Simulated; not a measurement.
# FeNaO2, HSE06: a self-consistent calculation at fixed positions

Program: an electronic-structure code (development build), plane waves with its own PAW datasets. The cell is a known structure type with other elements put in, at an estimated volume. It was generated, and needn't be a real material.

## Input

Lengths are in Å, energies in eV and positions fractional. Keys for the starting density, mixing and convergence are left out.

```yaml
crystal:
  lattice:
    - [1.499057, 2.596442, 0.0]
    - [-1.499057, 2.596442, 0.0]
    - [0.0, -1.730958, 5.460682]
  atoms:
    - { symbol: Fe, position: [0.5, 0.5, 0.5], spin: 4.0 }
    - { symbol: Na, position: [0.0, 0.0, 0.0] }
    - { symbol: O, position: [0.235, 0.235, 0.705] }
    - { symbol: O, position: [0.765, 0.765, 0.295] }
kpoints:
  mp_grid: { grid: [7, 7, 4], shift: [0, 0, 0] }
magnetization:
  spin_polarized: true
scf:
  occupations: { method: cold, width: 0.174 }
hamiltonian:
  pseudopotentials: { kind: paw }
  xc: hse06
basis:
  ecutwfc: 420
```

## Result

- Free energy: -7101.9160 eV per cell, -1775.4790 eV per atom (its zero depends on the PAW datasets)
- Energy extrapolated to zero smearing: -7101.9160 eV per cell
- Valence electrons: 37
- k-points at the start of the run: 60
- Spin: collinear
- Total spin moment of the cell: about 5.0 μB

Electrons near each atom are the smooth valence density's integral over a sphere (radii in Å: Fe 1.40, Na 1.40, O 0.95). The spheres may overlap, only waves up to 11 Å⁻¹ are summed, and the values aren't ionic charges. The spin moments are the program's own, from other spheres that don't overlap.

| Atom | Electrons | Spin moment, μB |
|---|---|---|
| Fe 1 | 15.60 | 4.06 |
| Na 2 | 8.52 | 0.01 |
| O 3 | 5.74 | 0.33 |
| O 4 | 5.74 | 0.33 |

Long-wave Fourier components of the smooth valence density, as its integral over the cell times exp(-iG·r), in electrons:

| h k l | d, Å | Re | Im |
|---|---|---|---|
| 0 0 1 | 5.461 | -9.12 | 0.00 |
| 0 0 2 | 2.730 | 9.72 | 0.00 |
| 0 1 0 | 2.564 | -3.12 | 0.00 |
| 1 0 0 | 2.564 | -3.12 | 0.00 |
| 1 1 -1 | 2.564 | -3.12 | 0.00 |
| 0 1 -1 | 2.475 | 8.32 | 0.00 |
| 1 0 -1 | 2.475 | 8.32 | 0.00 |
| 1 1 0 | 2.475 | 8.32 | 0.00 |
| 0 1 1 | 2.193 | 21.1 | 0.00 |
| 1 0 1 | 2.193 | 21.1 | 0.00 |
| 1 1 -2 | 2.193 | 21.1 | 0.00 |
| 0 1 -2 | 2.035 | -0.26 | 0.00 |
| 1 0 -2 | 2.035 | -0.26 | 0.00 |
| 1 1 1 | 2.035 | -0.26 | 0.00 |

This state isn't known to be the ground state. A hybrid can settle in a wrong state on a partly filled d or f shell, so these values are doubtful.
